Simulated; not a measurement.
# Au4Bi4Se4, PBE: a self-consistent calculation at fixed positions

Program: an electronic-structure code (development build), plane waves with its own PAW datasets. The cell is a known structure type with other elements put in, then strained and with its atoms displaced. It was generated, and needn't be a real material.

## Input

Lengths are in Å, energies in eV and positions fractional. Keys for the starting density, mixing and convergence are left out.

```yaml
crystal:
  lattice:
    - [6.566081, -0.029107, -0.083274]
    - [-0.029107, 6.415008, 0.080356]
    - [-0.083274, 0.080356, 6.594295]
  atoms:
    - { symbol: Au, position: [0.997865, 0.994234, 0.990654] }
    - { symbol: Au, position: [0.495365, 0.009557, 0.494821] }
    - { symbol: Au, position: [0.495616, 0.505135, 0.003275] }
    - { symbol: Au, position: [0.01284, 0.497411, 0.499941] }
    - { symbol: Bi, position: [0.616152, 0.616344, 0.614447] }
    - { symbol: Bi, position: [0.887839, 0.385663, 0.110631] }
    - { symbol: Bi, position: [0.110886, 0.884697, 0.387058] }
    - { symbol: Bi, position: [0.382927, 0.110528, 0.880044] }
    - { symbol: Se, position: [0.38592, 0.383546, 0.389823] }
    - { symbol: Se, position: [0.119603, 0.60994, 0.881055] }
    - { symbol: Se, position: [0.880467, 0.114756, 0.613273] }
    - { symbol: Se, position: [0.612424, 0.885144, 0.112016] }
kpoints:
  mp_grid: { grid: [3, 3, 3], shift: [0.0, 0.0, 0.0] }
magnetization:
  spin_polarized: false
scf:
  occupations: { method: fermi_dirac }
  lower_state_search: "off"
hamiltonian:
  pseudopotentials: { kind: paw }
  xc: pbe
basis:
  ecutwfc: 420
```

## Result

- Free energy: -124059.8135 eV per cell, -10338.3178 eV per atom (its zero depends on the PAW datasets)
- Energy extrapolated to zero smearing: -124059.7415 eV per cell
- Valence electrons: 200
- k-points at the start of the run: 14
- Spin: not polarised

Electrons near each atom are the smooth valence density's integral over a sphere (radii in Å: Au 1.40, Bi 1.40, Se 1.40). The spheres may overlap, only waves up to 11 Å⁻¹ are summed, and the values aren't ionic charges.

| Atom | Electrons |
|---|---|
| Au 1 | 17.95 |
| Au 2 | 17.99 |
| Au 3 | 17.96 |
| Au 4 | 17.98 |
| Bi 5 | 12.90 |
| Bi 6 | 12.91 |
| Bi 7 | 12.94 |
| Bi 8 | 12.93 |
| Se 9 | 15.10 |
| Se 10 | 15.07 |
| Se 11 | 15.05 |
| Se 12 | 15.07 |

Long-wave Fourier components of the smooth valence density, as its integral over the cell times exp(-iG·r), in electrons:

| h k l | d, Å | Re | Im |
|---|---|---|---|
| 0 0 1 | 6.591 | -0.65 | 1.43 |
| 1 0 0 | 6.564 | -0.28 | -2.20 |
| 0 1 0 | 6.413 | 0.04 | -0.16 |
| 1 0 -1 | 4.711 | -0.37 | -4.50 |
| 0 1 1 | 4.654 | -0.09 | 7.25 |
| 1 -1 0 | 4.607 | -0.35 | 6.05 |
| 1 0 1 | 4.594 | 0.45 | 6.89 |
| 1 1 0 | 4.568 | -0.48 | 6.75 |
| 0 1 -1 | 4.541 | -0.16 | 6.39 |
| 1 -1 -1 | 3.840 | 18.1 | 4.05 |
| 1 1 -1 | 3.755 | 18.1 | -5.81 |
| 1 1 1 | 3.755 | 17.7 | 1.47 |
| 1 -1 1 | 3.715 | 17.1 | -1.16 |
| 0 0 2 | 3.296 | 61.6 | 1.93 |

This state isn't known to be the ground state.
